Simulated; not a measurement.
# CuS, PBE0: a self-consistent calculation at fixed positions

Program: an electronic-structure code (development build), plane waves with its own PAW datasets. The cell is a known structure type with other elements put in, then strained and with its atoms displaced. It was generated, and needn't be a real material.

## Input

Lengths are in Å, energies in eV and positions fractional. Keys for the starting density, mixing and convergence are left out.

```yaml
crystal:
  lattice:
    - [-0.011315, 2.566674, 2.707984]
    - [2.66101, -0.059523, 2.756192]
    - [2.559009, 2.512881, 0.042477]
  atoms:
    - { symbol: Cu, position: [0.960985, 0.008847, 0.998406] }
    - { symbol: S, position: [0.599959, 0.430514, 0.466983] }
kpoints:
  mp_grid: { grid: [4, 4, 4], shift: [0, 0, 0] }
magnetization:
  spin_polarized: false
scf:
  occupations: { method: fermi_dirac }
hamiltonian:
  pseudopotentials: { kind: paw }
  xc: pbe0
basis:
  ecutwfc: 420
```

## Result

The hybrid ran on the mesh above. Its free energy and density were then corrected to a 6×6×6 mesh, by adding the change that a PBE run showed between the two meshes.

- Free energy: -7526.4872 eV per cell, -3763.2436 eV per atom (its zero depends on the PAW datasets)
- Valence electrons: 25
- k-points at the start of the run: 36
- Spin: not polarised

Electrons near each atom are the smooth valence density's integral over a sphere (radii in Å: Cu 1.40, S 1.32). The spheres may overlap, only waves up to 11 Å⁻¹ are summed, and the values aren't ionic charges.

| Atom | Electrons |
|---|---|
| Cu 1 | 18.36 |
| S 2 | 5.18 |

Long-wave Fourier components of the smooth valence density, as the integral over the cell of the density times exp(-iG·r), in electrons:

| h k l | d, Å | Re | Im |
|---|---|---|---|
| 0 1 0 | 3.118 | 12.3 | -2.03 |
| 1 0 0 | 3.046 | 12.1 | 5.16 |
| 1 1 1 | 3.022 | 11.7 | 2.86 |
| 0 0 1 | 2.959 | 12.0 | -0.38 |
| 1 1 0 | 2.710 | 15.6 | 2.24 |
| 0 1 1 | 2.613 | 15.1 | 0.48 |
| 1 0 1 | 2.568 | 14.7 | 2.70 |
| 1 2 1 | 1.914 | 11.5 | 1.83 |
| 1 -1 0 | 1.873 | 10.6 | 2.80 |
| 0 1 -1 | 1.865 | 11.3 | -0.61 |
| 2 1 1 | 1.863 | 10.2 | 4.38 |
| 1 0 -1 | 1.850 | 10.8 | 2.15 |
| 1 1 2 | 1.793 | 10.6 | 2.27 |
| 1 2 0 | 1.643 | 9.42 | 1.18 |

This state isn't known to be the ground state.
